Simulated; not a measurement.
# FeO6CoLa2, r2SCAN: a self-consistent calculation at fixed positions

Program: an electronic-structure code (development build), plane waves with its own PAW datasets. The cell is a known structure type with other elements put in, at an estimated volume. It was generated, and needn't be a real material.

## Input

Lengths are in Å, energies in eV and positions fractional. Keys for the starting density, mixing and convergence are left out.

```yaml
crystal:
  lattice:
    - [0.0, 3.93222475, 3.93222475]
    - [3.93222475, 0.0, 3.93222475]
    - [3.93222475, 3.93222475, 0.0]
  atoms:
    - { symbol: Fe, position: [0.0, 0.0, 0.0] }
    - { symbol: O, position: [0.75, 0.25, 0.25] }
    - { symbol: O, position: [0.25, 0.75, 0.25] }
    - { symbol: O, position: [0.25, 0.75, 0.75] }
    - { symbol: O, position: [0.75, 0.25, 0.75] }
    - { symbol: O, position: [0.25, 0.25, 0.75] }
    - { symbol: O, position: [0.75, 0.75, 0.25] }
    - { symbol: Co, position: [0.5, 0.5, 0.5] }
    - { symbol: La, position: [0.25, 0.25, 0.25] }
    - { symbol: La, position: [0.75, 0.75, 0.75] }
kpoints:
  mp_grid: { grid: [4, 4, 4], shift: [0.0, 0.0, 0.0] }
magnetization:
  spin_polarized: false
scf:
  occupations: { method: fermi_dirac }
  lower_state_search: "off"
hamiltonian:
  pseudopotentials: { kind: paw }
  xc: r2scan
basis:
  ecutwfc: 500
```

## Result

- Free energy: -25566.9034 eV per cell, -2556.6903 eV per atom (its zero depends on the PAW datasets)
- Energy extrapolated to zero smearing: -25566.7645 eV per cell
- Valence electrons: 91
- k-points at the start of the run: 8
- Spin: not polarised

Electrons near each atom are the smooth valence density's integral over a sphere (radii in Å: Fe 1.40, O 0.95, Co 1.39, La 1.40). The spheres may overlap, only waves up to 11 Å⁻¹ are summed, and the values aren't ionic charges.

| Atom | Electrons |
|---|---|
| Fe 1 | 16.42 |
| O 2 | 5.69 |
| O 3 | 5.69 |
| O 4 | 5.69 |
| O 5 | 5.69 |
| O 6 | 5.69 |
| O 7 | 5.69 |
| Co 8 | 17.32 |
| La 9 | 8.00 |
| La 10 | 8.00 |

Long-wave Fourier components of the smooth valence density, as its integral over the cell times exp(-iG·r), in electrons:

| h k l | d, Å | Re | Im |
|---|---|---|---|
| 0 0 1 | 4.540 | -1.07 | 0.00 |
| 0 1 0 | 4.540 | -1.07 | 0.00 |
| 1 0 0 | 4.540 | -1.07 | 0.00 |
| 1 1 1 | 4.540 | -1.07 | 0.00 |
| 0 1 1 | 3.932 | 25.5 | 0.00 |
| 1 0 1 | 3.932 | 25.5 | 0.00 |
| 1 1 0 | 3.932 | 25.5 | 0.00 |
| 0 1 -1 | 2.780 | 21.0 | 0.00 |
| 1 0 -1 | 2.780 | 21.0 | 0.00 |
| 1 1 2 | 2.780 | 21.0 | 0.00 |
| 1 2 1 | 2.780 | 21.0 | 0.00 |
| 1 -1 0 | 2.780 | 21.0 | 0.00 |
| 2 1 1 | 2.780 | 21.0 | 0.00 |
| 0 1 2 | 2.371 | -1.14 | 0.00 |

This state isn't known to be the ground state.
